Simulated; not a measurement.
# Cu2C2O6, PBE +U: a self-consistent calculation at fixed positions

Program: an electronic-structure code (development build), plane waves with its own PAW datasets. The cell is strained, with displaced atoms. It was generated, and needn't be a real material.

## Input

Lengths are in Å, energies in eV and positions fractional. Keys for the starting density, mixing and convergence are left out.

```yaml
crystal:
  lattice:
    - [4.76312, 0.000369, 0.001382]
    - [-2.381241, 4.157508, -0.004404]
    - [0.001274, -2.776405, 5.112574]
  atoms:
    - { symbol: Cu, position: [0.997506, 0.007374, 0.004698] }
    - { symbol: Cu, position: [0.481295, 0.981587, 0.499] }
    - { symbol: C, position: [0.25622, 0.51374, 0.764552] }
    - { symbol: C, position: [0.73083, 0.469196, 0.246674] }
    - { symbol: O, position: [0.502308, 0.498284, 0.748611] }
    - { symbol: O, position: [0.224161, 0.769597, 0.733748] }
    - { symbol: O, position: [0.977925, 0.248782, 0.754092] }
    - { symbol: O, position: [0.489747, 0.472703, 0.249765] }
    - { symbol: O, position: [0.765424, 0.262129, 0.244772] }
    - { symbol: O, position: [0.023513, 0.766657, 0.251436] }
kpoints:
  mp_grid: { grid: [5, 5, 4], shift: [0.0, 0.5, 0.5] }
magnetization:
  spin_polarized: true
scf:
  occupations: { method: fermi_dirac }
hamiltonian:
  pseudopotentials: { kind: paw }
  xc: pbe
  hubbard:
    projectors: all-electron-ortho-atomic
    sites: [{ species: Cu, l: d, u_eff: 6.7 }]
basis:
  ecutwfc: 420
```

## Result

- Free energy: -17146.5449 eV per cell, -1714.6545 eV per atom (its zero depends on the PAW datasets)
- Energy extrapolated to zero smearing: -17146.5360 eV per cell
- Valence electrons: 82
- k-points at the start of the run: 50
- Spin: collinear
- Total spin moment of the cell: about 0.0 μB

Electrons near each atom are the smooth valence density's integral over a sphere (radii in Å: Cu 1.40, C 1.06, O 0.95). The spheres may overlap, only waves up to 11 Å⁻¹ are summed, and the values aren't ionic charges. The spin moments are the program's own, from other spheres that don't overlap.

| Atom | Electrons | Spin moment, μB |
|---|---|---|
| Cu 1 | 18.19 | -0.66 |
| Cu 2 | 18.18 | 0.64 |
| C 3 | 5.97 | 0.00 |
| C 4 | 7.24 | 0.00 |
| O 5 | 6.04 | 0.00 |
| O 6 | 5.81 | 0.00 |
| O 7 | 5.92 | 0.00 |
| O 8 | 6.17 | 0.01 |
| O 9 | 6.31 | -0.01 |
| O 10 | 5.79 | 0.01 |

Long-wave Fourier components of the smooth valence density, as its integral over the cell times exp(-iG·r), in electrons:

| h k l | d, Å | Re | Im |
|---|---|---|---|
| 0 0 1 | 5.110 | 0.00 | -0.67 |
| 0 1 -1 | 4.015 | 1.24 | -3.32 |
| 1 0 0 | 3.990 | 0.91 | -1.92 |
| 1 -1 0 | 3.989 | -0.99 | -1.15 |
| 0 1 0 | 3.652 | 17.1 | -0.11 |
| 1 -1 1 | 3.640 | 17.7 | 0.96 |
| 1 0 -1 | 3.639 | 18.2 | 2.44 |
| 0 1 -2 | 2.821 | 38.8 | 3.02 |
| 1 0 1 | 2.810 | 38.4 | 2.45 |
| 1 -1 -1 | 2.808 | 39.3 | 1.68 |
| 0 0 2 | 2.555 | -0.41 | -1.25 |
| 0 1 1 | 2.466 | -1.26 | -2.86 |
| 1 -1 2 | 2.464 | -0.11 | 2.32 |
| 1 0 -2 | 2.463 | -0.25 | -0.59 |

This state isn't known to be the ground state.
